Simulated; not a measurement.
# B2Ga4, r2SCAN: a self-consistent calculation at fixed positions

Program: an electronic-structure code (development build), plane waves with its own PAW datasets. The cell is a known structure type with other elements put in, at an estimated volume, with no exact symmetry. It was generated, and needn't be a real material.

## Input

Lengths are in Å, energies in eV and positions fractional. Keys for the starting density, mixing and convergence are left out.

```yaml
crystal:
  lattice:
    - [4.08675257, 0.08000981, 0.05847167]
    - [-1.97408521, 3.46195598, -0.08217418]
    - [0.09400274, -0.09827129, 6.54341533]
  atoms:
    - { symbol: B, position: [0.932318, 0.006886, 0.259898] }
    - { symbol: B, position: [0.983661, 0.986282, 0.731018] }
    - { symbol: Ga, position: [0.319288, 0.614519, 0.429367] }
    - { symbol: Ga, position: [0.657664, 0.434208, 0.983071] }
    - { symbol: Ga, position: [0.287278, 0.636838, 0.046051] }
    - { symbol: Ga, position: [0.655491, 0.338804, 0.557344] }
kpoints:
  mp_grid: { grid: [5, 5, 3], shift: [0.0, 0.5, 0.0] }
magnetization:
  spin_polarized: false
scf:
  occupations: { method: fermi_dirac }
  lower_state_search: "off"
hamiltonian:
  pseudopotentials: { kind: paw }
  xc: r2scan
basis:
  ecutwfc: 500
```

## Result

- Free energy: -15466.4612 eV per cell, -2577.7435 eV per atom (its zero depends on the PAW datasets)
- Energy extrapolated to zero smearing: -15466.4252 eV per cell
- Valence electrons: 58
- k-points at the start of the run: 38
- Spin: not polarised

Electrons near each atom are the smooth valence density's integral over a sphere (radii in Å: B 1.15, Ga 1.40). The spheres may overlap, only waves up to 11 Å⁻¹ are summed, and the values aren't ionic charges.

| Atom | Electrons |
|---|---|
| B 1 | 2.21 |
| B 2 | 2.11 |
| Ga 3 | 12.20 |
| Ga 4 | 12.36 |
| Ga 5 | 12.41 |
| Ga 6 | 12.11 |

Long-wave Fourier components of the smooth valence density, as its integral over the cell times exp(-iG·r), in electrons:

| h k l | d, Å | Re | Im |
|---|---|---|---|
| 0 0 1 | 6.539 | 0.91 | -3.04 |
| 1 0 0 | 3.590 | -14.3 | -1.30 |
| 0 1 0 | 3.499 | -24.8 | 1.71 |
| 1 -1 0 | 3.467 | -7.76 | -0.49 |
| 0 0 2 | 3.269 | 27.5 | -2.25 |
| 1 0 1 | 3.160 | -8.30 | -0.57 |
| 1 0 -1 | 3.133 | 10.4 | -0.60 |
| 0 1 -1 | 3.125 | -11.2 | 2.81 |
| 1 -1 1 | 3.115 | 12.5 | -0.41 |
| 0 1 1 | 3.046 | 3.95 | 6.83 |
| 1 -1 -1 | 3.013 | -8.31 | -3.55 |
| 1 0 2 | 2.429 | -8.49 | 0.37 |
| 1 -1 2 | 2.428 | -13.4 | -0.15 |
| 0 1 -2 | 2.427 | -15.5 | 0.75 |

This state isn't known to be the ground state.
